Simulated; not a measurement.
# MnLi4O6, r2SCAN: a self-consistent calculation at fixed positions

Program: an electronic-structure code (development build), plane waves with its own PAW datasets. The cell is a crystal's, with a point defect. It was generated, and needn't be a real material.

## Input

Lengths are in Å, energies in eV and positions fractional. Keys for the starting density, mixing and convergence are left out.

```yaml
crystal:
  lattice:
    - [2.442872, 4.177819, -0.051846]
    - [2.496005, -4.208528, 0.012982]
    - [1.706724, 0.025637, -4.732522]
  atoms:
    - { symbol: Mn, position: [0.15018, 0.804265, 0.009857] }
    - { symbol: Li, position: [0.514125, 0.517122, 0.988951] }
    - { symbol: Li, position: [0.99833, 0.974919, 0.508584] }
    - { symbol: Li, position: [0.669384, 0.369729, 0.492382] }
    - { symbol: Li, position: [0.356541, 0.664675, 0.512658] }
    - { symbol: O, position: [0.209616, 0.21934, 0.800668] }
    - { symbol: O, position: [0.790922, 0.795764, 0.196556] }
    - { symbol: O, position: [0.545724, 0.933106, 0.807496] }
    - { symbol: O, position: [0.081803, 0.425671, 0.211891] }
    - { symbol: O, position: [0.448146, 0.079445, 0.213296] }
    - { symbol: O, position: [0.92024, 0.554515, 0.791135] }
kpoints:
  mp_grid: { grid: [5, 5, 4], shift: [0.5, 0.5, 0.0] }
magnetization:
  spin_polarized: false
scf:
  occupations: { method: gaussian, width: 0.1728 }
  lower_state_search: "off"
hamiltonian:
  pseudopotentials: { kind: paw }
  xc: r2scan
basis:
  ecutwfc: 500
```

## Result

- Free energy: -8133.7263 eV per cell, -739.4297 eV per atom (its zero depends on the PAW datasets)
- Energy extrapolated to zero smearing: -8133.6643 eV per cell
- Valence electrons: 63
- k-points at the start of the run: 51
- Spin: not polarised

Electrons near each atom are the smooth valence density's integral over a sphere (radii in Å: Mn 1.40, Li 1.40, O 0.95). The spheres may overlap, only waves up to 11 Å⁻¹ are summed, and the values aren't ionic charges.

| Atom | Electrons |
|---|---|
| Mn 1 | 16.49 |
| Li 2 | 4.01 |
| Li 3 | 3.12 |
| Li 4 | 3.24 |
| Li 5 | 3.25 |
| O 6 | 5.53 |
| O 7 | 5.61 |
| O 8 | 5.61 |
| O 9 | 5.57 |
| O 10 | 5.50 |
| O 11 | 5.58 |

Long-wave Fourier components of the smooth valence density, as its integral over the cell times exp(-iG·r), in electrons:

| h k l | d, Å | Re | Im |
|---|---|---|---|
| 0 0 1 | 4.718 | 17.1 | -0.61 |
| 1 -1 0 | 4.193 | -7.28 | -9.68 |
| 0 1 0 | 4.084 | 3.51 | 10.8 |
| 1 0 0 | 4.026 | 6.29 | -9.34 |
| 0 1 1 | 3.678 | 4.76 | 9.33 |
| 1 0 1 | 3.673 | 6.15 | -9.12 |
| 1 -1 1 | 3.159 | -4.85 | -7.82 |
| 1 -1 -1 | 3.110 | -4.94 | -7.59 |
| 0 1 -1 | 2.714 | 1.27 | 9.52 |
| 1 0 -1 | 2.681 | 3.01 | -7.12 |
| 1 1 1 | 2.441 | 4.44 | 2.27 |
| 1 -2 0 | 2.411 | -4.37 | 1.72 |
| 1 0 2 | 2.381 | 1.98 | -7.86 |
| 2 -1 0 | 2.375 | -1.09 | -0.06 |

This state isn't known to be the ground state.
